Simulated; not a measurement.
# Yb2I2O4H4, PBE: a self-consistent calculation at fixed positions

Program: an electronic-structure code (development build), plane waves with its own PAW datasets. The cell is a known structure type with other elements put in, then strained and with its atoms displaced. It was generated, and needn't be a real material.

## Input

Lengths are in Å, energies in eV and positions fractional. Keys for the starting density, mixing and convergence are left out.

```yaml
crystal:
  lattice:
    - [6.675095, -0.023438, 0.027056]
    - [-0.013387, 3.83548, -0.032232]
    - [-1.849809, -0.051059, 6.885339]
  atoms:
    - { symbol: Yb, position: [0.277014, 0.248691, 0.104986] }
    - { symbol: Yb, position: [0.721341, 0.747583, 0.897224] }
    - { symbol: I, position: [0.231107, 0.759676, 0.424862] }
    - { symbol: I, position: [0.774879, 0.256249, 0.572972] }
    - { symbol: O, position: [0.104564, 0.752684, 0.903363] }
    - { symbol: O, position: [0.895141, 0.253855, 0.091226] }
    - { symbol: H, position: [0.133054, 0.749164, 0.766616] }
    - { symbol: H, position: [0.871112, 0.247451, 0.235558] }
    - { symbol: O, position: [0.538298, 0.749779, 0.155956] }
    - { symbol: O, position: [0.460881, 0.252559, 0.84173] }
    - { symbol: H, position: [0.645157, 0.75217, 0.302078] }
    - { symbol: H, position: [0.352698, 0.251995, 0.698801] }
kpoints:
  mp_grid: { grid: [3, 5, 3], shift: [0.0, 0.5, 0.5] }
magnetization:
  spin_polarized: true
scf:
  occupations: { method: fermi_dirac }
hamiltonian:
  pseudopotentials: { kind: paw }
  xc: pbe
basis:
  ecutwfc: 420
```

## Result

- Free energy: -44957.1650 eV per cell, -3746.4304 eV per atom (its zero depends on the PAW datasets)
- Energy extrapolated to zero smearing: -44956.9336 eV per cell
- Valence electrons: 110
- k-points at the start of the run: 23
- Spin: collinear
- Total spin moment of the cell: about 1.5 μB

Electrons near each atom are the smooth valence density's integral over a sphere (radii in Å: Yb 1.40, I 1.40, O 0.95, H 0.66). The spheres may overlap, only waves up to 11 Å⁻¹ are summed, and the values aren't ionic charges. The spin moments are the program's own, from other spheres that don't overlap.

| Atom | Electrons | Spin moment, μB |
|---|---|---|
| Yb 1 | 21.81 | 0.62 |
| Yb 2 | 21.81 | 0.62 |
| I 3 | 15.14 | 0.04 |
| I 4 | 15.13 | 0.05 |
| O 5 | 5.75 | 0.01 |
| O 6 | 5.72 | 0.01 |
| H 7 | 0.89 | 0.00 |
| H 8 | 0.81 | 0.00 |
| O 9 | 5.69 | 0.02 |
| O 10 | 5.70 | 0.02 |
| H 11 | 0.78 | 0.00 |
| H 12 | 0.80 | 0.00 |

Long-wave Fourier components of the smooth valence density, as its integral over the cell times exp(-iG·r), in electrons:

| h k l | d, Å | Re | Im |
|---|---|---|---|
| 0 0 1 | 6.892 | 23.1 | -0.21 |
| 1 0 0 | 6.453 | -5.32 | -0.16 |
| 1 0 -1 | 5.458 | 21.7 | -0.03 |
| 1 0 1 | 4.205 | -33.3 | 0.36 |
| 0 0 2 | 3.446 | 20.5 | 0.16 |
| 1 0 -2 | 3.425 | 14.7 | 1.20 |
| 0 1 -1 | 3.375 | 8.14 | 0.92 |
| 0 1 1 | 3.328 | -8.89 | -0.52 |
| 1 -1 0 | 3.313 | 8.85 | -0.98 |
| 1 1 0 | 3.281 | -8.66 | -2.15 |
| 2 0 -1 | 3.260 | -6.14 | -1.46 |
| 2 0 0 | 3.227 | -42.3 | 0.48 |
| 1 1 -1 | 3.144 | -32.7 | 0.39 |
| 1 -1 -1 | 3.132 | 32.8 | 0.43 |

This state isn't known to be the ground state.
